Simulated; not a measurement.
# S6Zr2, r2SCAN: a self-consistent calculation at fixed positions

Program: an electronic-structure code (development build), plane waves with its own PAW datasets. The cell is a known structure type with other elements put in, at an estimated volume. It was generated, and needn't be a real material.

## Input

Lengths are in Å, energies in eV and positions fractional. Keys for the starting density, mixing and convergence are left out.

```yaml
crystal:
  lattice:
    - [5.250698, 0.0, 0.0]
    - [0.0, 3.497377, 0.0]
    - [-1.241665, 0.0, 8.913912]
  atoms:
    - { symbol: S, position: [0.76355, 0.25, 0.55515] }
    - { symbol: S, position: [0.23645, 0.75, 0.44485] }
    - { symbol: S, position: [0.43267, 0.25, 0.16749] }
    - { symbol: S, position: [0.56733, 0.75, 0.83251] }
    - { symbol: S, position: [0.90477, 0.25, 0.16096] }
    - { symbol: S, position: [0.09523, 0.75, 0.83904] }
    - { symbol: Zr, position: [0.28825, 0.25, 0.66571] }
    - { symbol: Zr, position: [0.71175, 0.75, 0.33429] }
kpoints:
  mp_grid: { grid: [4, 5, 2], shift: [0.0, 0.0, 0.5] }
magnetization:
  spin_polarized: false
scf:
  occupations: { method: fermi_dirac }
  lower_state_search: "off"
hamiltonian:
  pseudopotentials: { kind: paw }
  xc: r2scan
basis:
  ecutwfc: 500
```

## Result

- Free energy: -13834.8000 eV per cell, -1729.3500 eV per atom (its zero depends on the PAW datasets)
- Energy extrapolated to zero smearing: -13834.7509 eV per cell
- Valence electrons: 60
- k-points at the start of the run: 12
- Spin: not polarised

Electrons near each atom are the smooth valence density's integral over a sphere (radii in Å: S 1.32, Zr 1.40). The spheres may overlap, only waves up to 11 Å⁻¹ are summed, and the values aren't ionic charges.

| Atom | Electrons |
|---|---|
| S 1 | 5.40 |
| S 2 | 5.40 |
| S 3 | 5.21 |
| S 4 | 5.21 |
| S 5 | 5.20 |
| S 6 | 5.20 |
| Zr 7 | 9.94 |
| Zr 8 | 9.94 |

Long-wave Fourier components of the smooth valence density, as its integral over the cell times exp(-iG·r), in electrons:

| h k l | d, Å | Re | Im |
|---|---|---|---|
| 0 0 1 | 8.914 | -10.0 | 0.00 |
| 1 0 0 | 5.200 | -4.31 | 0.00 |
| 1 0 -1 | 4.789 | -11.3 | 0.00 |
| 0 0 2 | 4.457 | -9.41 | 0.00 |
| 1 0 1 | 4.244 | 12.9 | 0.00 |
| 1 0 -2 | 3.642 | 9.38 | 0.00 |
| 0 1 1 | 3.256 | 3.04 | 0.00 |
| 0 1 -1 | 3.256 | -3.04 | 0.00 |
| 1 0 2 | 3.175 | -3.47 | 0.00 |
| 0 0 3 | 2.971 | -0.99 | 0.00 |
| 1 1 0 | 2.902 | -5.03 | 0.00 |
| 1 -1 0 | 2.902 | 5.03 | 0.00 |
| 1 1 -1 | 2.824 | 2.94 | 0.00 |
| 1 -1 -1 | 2.824 | -2.94 | 0.00 |

This state isn't known to be the ground state.
